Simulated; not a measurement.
# AgHg2Ti, PBEsol with spin-orbit coupling: a self-consistent calculation at fixed positions

Program: an electronic-structure code (development build), plane waves with its own PAW datasets. The cell is strained, with displaced atoms. It was generated, and needn't be a real material.

## Input

Lengths are in Å, energies in eV and positions fractional. Keys for the starting density, mixing and convergence are left out.

```yaml
crystal:
  lattice:
    - [4.092296, 0.005506, -0.011182]
    - [0.005506, 4.044392, 0.016972]
    - [-0.01094, 0.016604, 3.970124]
  atoms:
    - { symbol: Ag, position: [0.999398, 0.008177, 0.990204] }
    - { symbol: Hg, position: [0.038822, 0.543355, 0.448641] }
    - { symbol: Hg, position: [0.457845, 0.98159, 0.527914] }
    - { symbol: Ti, position: [0.470805, 0.521571, 0.987848] }
kpoints:
  mp_grid: { grid: [5, 5, 5], shift: [0.5, 0.0, 0.5] }
magnetization:
  noncollinear: true
  spin_orbit: true
scf:
  occupations: { method: fermi_dirac }
hamiltonian:
  pseudopotentials: { kind: paw_fr }
  xc: pbesol
basis:
  ecutwfc: 420
```

## Result

- Free energy: -37412.9543 eV per cell, -9353.2386 eV per atom (its zero depends on the PAW datasets)
- Energy extrapolated to zero smearing: -37412.8859 eV per cell
- Valence electrons: 71
- k-points at the start of the run: 63
- Spin: spinor wavefunctions, with every site's spin moment under 0.01 μB

Electrons near each atom are the smooth valence density's integral over a sphere (radii in Å: Ag 1.40, Hg 1.40, Ti 1.40). The spheres may overlap, only waves up to 11 Å⁻¹ are summed, and the values aren't ionic charges.

| Atom | Electrons |
|---|---|
| Ag 1 | 18.39 |
| Hg 2 | 19.03 |
| Hg 3 | 19.02 |
| Ti 4 | 11.00 |

Long-wave Fourier components of the smooth valence density, as its integral over the cell times exp(-iG·r), in electrons:

| h k l | d, Å | Re | Im |
|---|---|---|---|
| 1 0 0 | 4.092 | 6.35 | -9.28 |
| 0 1 0 | 4.044 | 6.63 | 6.28 |
| 0 0 1 | 3.970 | -5.51 | -0.56 |
| 1 1 0 | 2.881 | -2.40 | 1.24 |
| 1 -1 0 | 2.873 | -5.05 | 0.80 |
| 1 0 -1 | 2.857 | 5.93 | 10.0 |
| 0 1 1 | 2.845 | 5.19 | 1.88 |
| 1 0 1 | 2.842 | 5.37 | -0.92 |
| 0 1 -1 | 2.821 | 3.68 | -9.91 |
| 1 -1 -1 | 2.338 | 33.9 | 1.58 |
| 1 1 1 | 2.334 | 34.5 | 0.96 |
| 1 1 -1 | 2.329 | 30.1 | -3.32 |
| 1 -1 1 | 2.317 | 33.6 | 6.36 |
| 2 0 0 | 2.046 | 27.1 | 2.14 |

This state isn't known to be the ground state.
